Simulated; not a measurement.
# Ca2Ga2Au2, PBE: a self-consistent calculation at fixed positions

Program: an electronic-structure code (development build), plane waves with its own PAW datasets. The cell is a known structure type with other elements put in, then strained and with its atoms displaced. It was generated, and needn't be a real material.

## Input

Lengths are in Å, energies in eV and positions fractional. Keys for the starting density, mixing and convergence are left out.

```yaml
crystal:
  lattice:
    - [4.325809, 0.027789, -0.083419]
    - [-2.138839, 3.823749, -0.051246]
    - [-0.152669, -0.196439, 7.800547]
  atoms:
    - { symbol: Ca, position: [0.000845, 0.994011, 0.008057] }
    - { symbol: Ca, position: [0.001723, 0.998463, 0.492574] }
    - { symbol: Ga, position: [0.347725, 0.681796, 0.743007] }
    - { symbol: Ga, position: [0.648015, 0.325913, 0.245844] }
    - { symbol: Au, position: [0.333273, 0.674793, 0.256255] }
    - { symbol: Au, position: [0.671821, 0.327762, 0.749602] }
kpoints:
  mp_grid: { grid: [5, 5, 3], shift: [0.5, 0.5, 0.5] }
magnetization:
  spin_polarized: false
scf:
  occupations: { method: fermi_dirac }
  lower_state_search: "off"
hamiltonian:
  pseudopotentials: { kind: paw }
  xc: pbe
basis:
  ecutwfc: 420
```

## Result

- Free energy: -37502.2946 eV per cell, -6250.3824 eV per atom (its zero depends on the PAW datasets)
- Energy extrapolated to zero smearing: -37502.2498 eV per cell
- Valence electrons: 84
- k-points at the start of the run: 38
- Spin: not polarised

Electrons near each atom are the smooth valence density's integral over a sphere (radii in Å: Ca 1.40, Ga 1.40, Au 1.40). The spheres may overlap, only waves up to 11 Å⁻¹ are summed, and the values aren't ionic charges.

| Atom | Electrons |
|---|---|
| Ca 1 | 8.48 |
| Ca 2 | 8.50 |
| Ga 3 | 12.18 |
| Ga 4 | 12.22 |
| Au 5 | 18.01 |
| Au 6 | 17.99 |

Long-wave Fourier components of the smooth valence density, as its integral over the cell times exp(-iG·r), in electrons:

| h k l | d, Å | Re | Im |
|---|---|---|---|
| 0 0 1 | 7.789 | -0.96 | -0.86 |
| 0 0 2 | 3.895 | -35.3 | -0.46 |
| 0 1 0 | 3.834 | -8.44 | 0.63 |
| 1 0 0 | 3.784 | -12.1 | -0.04 |
| 1 -1 0 | 3.748 | -11.5 | -0.67 |
| 0 1 -1 | 3.509 | -5.54 | -0.50 |
| 1 0 -1 | 3.484 | 7.55 | 1.04 |
| 1 -1 -1 | 3.390 | -4.12 | 0.28 |
| 0 1 1 | 3.375 | 5.82 | -1.23 |
| 1 -1 1 | 3.365 | 4.84 | -2.54 |
| 1 0 1 | 3.329 | -6.43 | 0.96 |
| 0 1 -2 | 2.802 | 28.7 | -0.09 |
| 1 0 -2 | 2.796 | 30.7 | -0.44 |
| 1 -1 -2 | 2.713 | 30.3 | -0.18 |

This state isn't known to be the ground state.
